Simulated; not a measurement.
# Sr2MoFeO6, PBE: a self-consistent calculation at fixed positions

Program: an electronic-structure code (development build), plane waves with its own PAW datasets. The cell is strained, with displaced atoms. It was generated, and needn't be a real material.

## Input

Lengths are in Å, energies in eV and positions fractional. Keys for the starting density, mixing and convergence are left out.

```yaml
crystal:
  lattice:
    - [0.049897, 5.585609, 0.006038]
    - [5.645916, 0.049897, -0.108046]
    - [2.924563, 2.813469, -4.115044]
  atoms:
    - { symbol: Sr, position: [0.816848, 0.296162, 0.436538] }
    - { symbol: Sr, position: [0.220988, 0.745678, 0.549857] }
    - { symbol: Mo, position: [0.521196, 0.493273, 0.0042] }
    - { symbol: Fe, position: [0.965457, 0.988082, 0.048348] }
    - { symbol: O, position: [0.232898, 0.156167, 0.601112] }
    - { symbol: O, position: [0.774657, 0.791592, 0.490033] }
    - { symbol: O, position: [0.223754, 0.233467, 0.006028] }
    - { symbol: O, position: [0.263988, 0.730243, 0.991825] }
    - { symbol: O, position: [0.758076, 0.740898, 0.020409] }
    - { symbol: O, position: [0.759682, 0.270563, 0.98053] }
kpoints:
  mp_grid: { grid: [4, 4, 5], shift: [0.0, 0.5, 0.5] }
magnetization:
  spin_polarized: false
scf:
  occupations: { method: cold, width: 0.0156 }
  lower_state_search: "off"
hamiltonian:
  pseudopotentials: { kind: paw }
  xc: pbe
basis:
  ecutwfc: 420
```

## Result

- Free energy: -19934.3896 eV per cell, -1993.4390 eV per atom (its zero depends on the PAW datasets)
- Energy extrapolated to zero smearing: -19934.3896 eV per cell
- Valence electrons: 86
- k-points at the start of the run: 40
- Spin: not polarised

Electrons near each atom are the smooth valence density's integral over a sphere (radii in Å: Sr 1.40, Mo 1.40, Fe 1.40, O 0.95). The spheres may overlap, only waves up to 11 Å⁻¹ are summed, and the values aren't ionic charges.

| Atom | Electrons |
|---|---|
| Sr 1 | 8.06 |
| Sr 2 | 8.06 |
| Mo 3 | 13.11 |
| Fe 4 | 16.93 |
| O 5 | 5.61 |
| O 6 | 5.70 |
| O 7 | 5.65 |
| O 8 | 5.66 |
| O 9 | 5.68 |
| O 10 | 5.77 |

Long-wave Fourier components of the smooth valence density, as the integral over the cell of the density times exp(-iG·r), in electrons:

| h k l | d, Å | Re | Im |
|---|---|---|---|
| 0 1 1 | 4.719 | -1.06 | -2.91 |
| 1 0 0 | 4.608 | 9.35 | 3.71 |
| 1 0 1 | 4.597 | 7.33 | -0.40 |
| 0 1 0 | 4.554 | 4.29 | 1.59 |
| 0 0 1 | 4.062 | 21.6 | -1.81 |
| 1 1 1 | 4.005 | 20.4 | -0.67 |
| 1 -1 0 | 3.934 | 19.8 | -1.32 |
| 1 1 2 | 2.888 | 18.4 | -1.15 |
| 1 -1 -1 | 2.867 | 16.2 | 4.53 |
| 0 2 1 | 2.821 | 16.9 | -4.23 |
| 1 1 0 | 2.817 | 17.6 | -2.27 |
| 2 0 1 | 2.792 | 16.8 | -4.70 |
| 1 -1 1 | 2.787 | 19.7 | -0.54 |
| 0 1 2 | 2.478 | 4.90 | -4.59 |

This state isn't known to be the ground state. Spin polarisation was switched off, and a magnetic state may lie much lower.
